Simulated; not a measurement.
# CaF6Pd, PBEsol with spin-orbit coupling: a self-consistent calculation at fixed positions

Program: an electronic-structure code (development build), plane waves with its own PAW datasets. The cell is strained, with displaced atoms. It was generated, and needn't be a real material.

## Input

Lengths are in Å, energies in eV and positions fractional. Keys for the starting density, mixing and convergence are left out.

```yaml
crystal:
  lattice:
    - [2.654025, 4.677059, -0.04476]
    - [-2.674324, 4.688778, -0.027114]
    - [-2.684093, 1.527945, 5.01661]
  atoms:
    - { symbol: Ca, position: [0.545348, 0.981857, 0.520201] }
    - { symbol: F, position: [0.250647, 0.832608, 0.800646] }
    - { symbol: F, position: [0.912949, 0.446102, 0.781514] }
    - { symbol: F, position: [0.659618, 0.114613, 0.772746] }
    - { symbol: F, position: [0.751497, 0.180012, 0.177228] }
    - { symbol: F, position: [0.085918, 0.544403, 0.226298] }
    - { symbol: F, position: [0.341431, 0.918876, 0.208517] }
    - { symbol: Pd, position: [0.000311, 0.020079, 0.99131], spin: 1, spin_axis: [-0.45562, 0.25936, 0.85155] }
kpoints:
  mp_grid: { grid: [4, 5, 4], shift: [0.5, 0.5, 0.5] }
magnetization:
  noncollinear: true
  spin_orbit: true
scf:
  occupations: { method: fermi_dirac, width: 0.08 }
hamiltonian:
  pseudopotentials: { kind: paw_fr }
  xc: pbesol
basis:
  ecutwfc: 420
```

## Result

- Free energy: -13506.2439 eV per cell, -1688.2805 eV per atom (its zero depends on the PAW datasets)
- Energy extrapolated to zero smearing: -13506.2439 eV per cell
- Valence electrons: 70
- k-points at the start of the run: 80
- Spin: spinor wavefunctions, with every site's spin moment under 0.01 μB

Electrons near each atom are the smooth valence density's integral over a sphere (radii in Å: Ca 1.40, F 0.96, Pd 1.40). The spheres may overlap, only waves up to 11 Å⁻¹ are summed, and the values aren't ionic charges.

| Atom | Electrons |
|---|---|
| Ca 1 | 8.48 |
| F 2 | 6.67 |
| F 3 | 6.73 |
| F 4 | 6.71 |
| F 5 | 6.71 |
| F 6 | 6.61 |
| F 7 | 6.68 |
| Pd 8 | 18.17 |

Long-wave Fourier components of the smooth valence density, as its integral over the cell times exp(-iG·r), in electrons:

| h k l | d, Å | Re | Im |
|---|---|---|---|
| 0 0 1 | 5.019 | 17.0 | 2.16 |
| 1 1 0 | 4.491 | 10.4 | -1.42 |
| 0 1 1 | 4.432 | 9.60 | -1.51 |
| 1 0 0 | 4.402 | 11.2 | 1.99 |
| 1 0 -1 | 3.963 | 25.4 | -1.24 |
| 0 1 0 | 3.953 | 23.8 | -2.52 |
| 1 1 1 | 3.949 | 24.8 | -2.04 |
| 1 1 -1 | 2.956 | 16.8 | -4.47 |
| 0 1 2 | 2.921 | 11.3 | -2.25 |
| 1 0 1 | 2.900 | 12.0 | -1.48 |
| 1 2 1 | 2.699 | -2.19 | -2.24 |
| 2 1 0 | 2.688 | -0.30 | -2.46 |
| 1 -1 -1 | 2.664 | 5.21 | -0.27 |
| 1 0 -2 | 2.539 | -0.14 | -1.28 |

This state isn't known to be the ground state.
